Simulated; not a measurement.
# Y2Os3, a composed functional: a self-consistent calculation at fixed positions

Program: an electronic-structure code (development build), plane waves with its own PAW datasets. The cell is a crystal's, with a point defect. It was generated, and needn't be a real material.

## Input

Lengths are in Å, energies in eV and positions fractional. Keys for the starting density, mixing and convergence are left out.

```yaml
crystal:
  lattice:
    - [0.044178, 3.677043, 3.694162]
    - [3.764464, 0.06935, 3.668989]
    - [3.817748, 3.705154, 0.016066]
  atoms:
    - { symbol: "Y", position: [0.9854, 0.989157, 0.023932] }
    - { symbol: "Y", position: [0.243101, 0.26622, 0.232302] }
    - { symbol: Os, position: [0.113686, 0.596065, 0.652566] }
    - { symbol: Os, position: [0.638264, 0.628353, 0.138933] }
    - { symbol: Os, position: [0.628043, 0.130383, 0.628487] }
kpoints:
  mp_grid: { grid: [4, 4, 4], shift: [0.0, 0.5, 0.0] }
magnetization:
  spin_polarized: false
scf:
  occupations: { method: gaussian, width: 0.0663 }
  lower_state_search: "off"
hamiltonian:
  pseudopotentials: { kind: paw }
  xc: { exchange: r2scan, correlation: pbesol }
basis:
  ecutwfc: 500
```

## Result

- Free energy: -41964.3139 eV per cell, -8392.8628 eV per atom (its zero depends on the PAW datasets)
- Energy extrapolated to zero smearing: -41964.3104 eV per cell
- Valence electrons: 70
- k-points at the start of the run: 32
- Spin: not polarised

Electrons near each atom are the smooth valence density's integral over a sphere (radii in Å: Y 1.40, Os 1.40). The spheres may overlap, only waves up to 11 Å⁻¹ are summed, and the values aren't ionic charges.

| Atom | Electrons |
|---|---|
| Y 1 | 9.03 |
| Y 2 | 9.05 |
| Os 3 | 15.02 |
| Os 4 | 15.06 |
| Os 5 | 15.02 |

Long-wave Fourier components of the smooth valence density, as its integral over the cell times exp(-iG·r), in electrons:

| h k l | d, Å | Re | Im |
|---|---|---|---|
| 1 1 1 | 4.321 | -20.1 | -16.4 |
| 0 0 1 | 4.295 | 0.54 | 0.95 |
| 1 0 0 | 4.253 | 0.60 | 3.35 |
| 0 1 0 | 4.214 | -3.46 | -0.05 |
| 0 1 1 | 3.768 | 1.92 | 10.3 |
| 1 1 0 | 3.673 | -3.41 | 11.8 |
| 1 0 1 | 3.655 | 2.58 | 9.17 |
| 1 1 2 | 2.659 | 16.8 | 0.79 |
| 1 0 -1 | 2.634 | 1.16 | -1.11 |
| 1 2 1 | 2.627 | 16.1 | 1.34 |
| 2 1 1 | 2.606 | 15.9 | -3.09 |
| 1 -1 0 | 2.590 | 0.99 | 0.99 |
| 0 1 -1 | 2.576 | 0.34 | 2.32 |
| 1 2 2 | 2.278 | 5.80 | -10.4 |

This state isn't known to be the ground state.
